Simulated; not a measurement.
# Ag2Ti2, PBE with spin-orbit coupling: a self-consistent calculation at fixed positions

Program: an electronic-structure code (development build), plane waves with its own PAW datasets. The cell is a crystal's, with a point defect. It was generated, and needn't be a real material.

## Input

Lengths are in Å, energies in eV and positions fractional. Keys for the starting density, mixing and convergence are left out.

```yaml
crystal:
  lattice:
    - [5.722016, 0.040571, -0.156841]
    - [0.020286, 2.785592, -0.00935]
    - [-0.110172, -0.013136, 3.976621]
  atoms:
    - { symbol: Ag, position: [0.992542, 0.986956, 0.970502] }
    - { symbol: Ti, position: [0.494734, 0.970596, 0.974413], spin: 1, spin_axis: [0.0954, -0.74422, 0.66108] }
    - { symbol: Ti, position: [0.242158, 0.483608, 0.516146], spin: 1, spin_axis: [0.0954, -0.74422, 0.66108] }
    - { symbol: Ag, position: [0.76299, 0.510909, 0.484916] }
kpoints:
  mp_grid: { grid: [3, 6, 5], shift: [0.5, 0.5, 0.5] }
magnetization:
  noncollinear: true
  spin_orbit: true
scf:
  occupations: { method: gaussian, width: 0.0495 }
hamiltonian:
  pseudopotentials: { kind: paw_fr }
  xc: pbe
basis:
  ecutwfc: 420
```

## Result

- Free energy: -20184.5468 eV per cell, -5046.1367 eV per atom (its zero depends on the PAW datasets)
- Energy extrapolated to zero smearing: -20184.5443 eV per cell
- Valence electrons: 62
- k-points at the start of the run: 90
- Spin: spinor wavefunctions
- Total spin moment of the cell: about (0.0, -0.3, 0.3) μB

Electrons near each atom are the smooth valence density's integral over a sphere (radii in Å: Ag 1.40, Ti 1.40). The spheres may overlap, only waves up to 11 Å⁻¹ are summed, and the values aren't ionic charges. The spin moments are the program's own, under a smooth weight round each atom that overlaps its neighbours', so an atom can show some of a neighbour's spin and they needn't add up to the total.

| Atom | Electrons | Spin moment (x, y, z), μB |
|---|---|---|
| Ag 1 | 18.38 | 0.00, -0.01, 0.01 |
| Ti 2 | 11.00 | 0.01, -0.12, 0.10 |
| Ti 3 | 11.04 | 0.01, -0.12, 0.11 |
| Ag 4 | 18.35 | 0.00, -0.01, 0.01 |

Long-wave Fourier components of the smooth valence density, as its integral over the cell times exp(-iG·r), in electrons:

| h k l | d, Å | Re | Im |
|---|---|---|---|
| 1 0 0 | 5.715 | 8.37 | 6.91 |
| 0 0 1 | 3.972 | -0.27 | 3.70 |
| 1 0 -1 | 3.349 | 1.99 | -6.39 |
| 1 0 1 | 3.181 | 5.95 | -4.03 |
| 2 0 0 | 2.857 | 0.12 | 2.99 |
| 0 1 0 | 2.785 | -0.10 | 2.35 |
| 1 1 0 | 2.518 | 2.14 | -4.56 |
| 1 -1 0 | 2.490 | 4.85 | -4.06 |
| 2 0 -1 | 2.383 | 31.9 | -2.94 |
| 0 1 -1 | 2.287 | 30.5 | -1.34 |
| 0 1 1 | 2.274 | 29.9 | 4.72 |
| 2 0 1 | 2.261 | 29.9 | 3.24 |
| 1 1 -1 | 2.156 | 7.43 | 2.96 |
| 1 -1 -1 | 2.128 | 5.07 | 3.39 |

This state isn't known to be the ground state.
